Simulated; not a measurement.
# PbGeS4Li2, PBE: a self-consistent calculation at fixed positions

Program: an electronic-structure code (development build), plane waves with its own PAW datasets. The cell is strained, with displaced atoms. It was generated, and needn't be a real material.

## Input

Lengths are in Å, energies in eV and positions fractional. Keys for the starting density, mixing and convergence are left out.

```yaml
crystal:
  lattice:
    - [-3.435514, 3.273516, 3.925669]
    - [3.41593, -3.538342, 4.13179]
    - [3.33751, 3.440337, -4.14825]
  atoms:
    - { symbol: Pb, position: [0.986164, 0.014352, 0.992082] }
    - { symbol: Ge, position: [0.490939, 0.485482, 0.998334] }
    - { symbol: S, position: [0.478424, 0.461415, 0.595967] }
    - { symbol: S, position: [0.544538, 0.18117, 0.041454] }
    - { symbol: S, position: [0.84902, 0.864902, 0.396248] }
    - { symbol: S, position: [0.17267, 0.523673, 0.008932] }
    - { symbol: Li, position: [0.78056, 0.250596, 0.516744] }
    - { symbol: Li, position: [0.240982, 0.744963, 0.507709] }
kpoints:
  mp_grid: { grid: [4, 4, 4], shift: [0.0, 0.5, 0.0] }
magnetization:
  spin_polarized: false
scf:
  occupations: { method: fermi_dirac }
  lower_state_search: "off"
hamiltonian:
  pseudopotentials: { kind: paw }
  xc: pbe
basis:
  ecutwfc: 420
```

## Result

- Free energy: -20224.8002 eV per cell, -2528.1000 eV per atom (its zero depends on the PAW datasets)
- Energy extrapolated to zero smearing: -20224.8002 eV per cell
- Valence electrons: 58
- k-points at the start of the run: 32
- Spin: not polarised

Electrons near each atom are the smooth valence density's integral over a sphere (radii in Å: Pb 1.40, Ge 1.40, S 1.32, Li 1.40). The spheres may overlap, only waves up to 11 Å⁻¹ are summed, and the values aren't ionic charges.

| Atom | Electrons |
|---|---|
| Pb 1 | 11.73 |
| Ge 2 | 13.47 |
| S 3 | 5.22 |
| S 4 | 5.39 |
| S 5 | 5.33 |
| S 6 | 5.51 |
| Li 7 | 2.75 |
| Li 8 | 2.53 |

Long-wave Fourier components of the smooth valence density, as its integral over the cell times exp(-iG·r), in electrons:

| h k l | d, Å | Re | Im |
|---|---|---|---|
| 0 1 -1 | 5.324 | -4.36 | -3.05 |
| 1 0 -1 | 5.187 | -4.79 | -2.30 |
| 0 1 0 | 5.155 | -5.24 | -3.21 |
| 1 0 0 | 4.989 | -4.70 | 0.56 |
| 1 -1 0 | 4.827 | 20.8 | 2.02 |
| 0 0 1 | 4.688 | 18.8 | -0.56 |
| 1 1 -1 | 4.022 | 9.22 | 1.29 |
| 1 -1 -1 | 3.376 | 13.3 | 0.40 |
| 1 -1 1 | 3.350 | 12.9 | 1.76 |
| 0 2 -1 | 3.158 | 19.8 | -8.10 |
| 1 1 -2 | 3.132 | 20.6 | 9.94 |
| 2 0 -1 | 3.027 | 19.2 | -6.06 |
| 1 1 0 | 2.979 | 21.0 | 9.78 |
| 1 -2 1 | 2.896 | -0.99 | -2.91 |

This state isn't known to be the ground state.
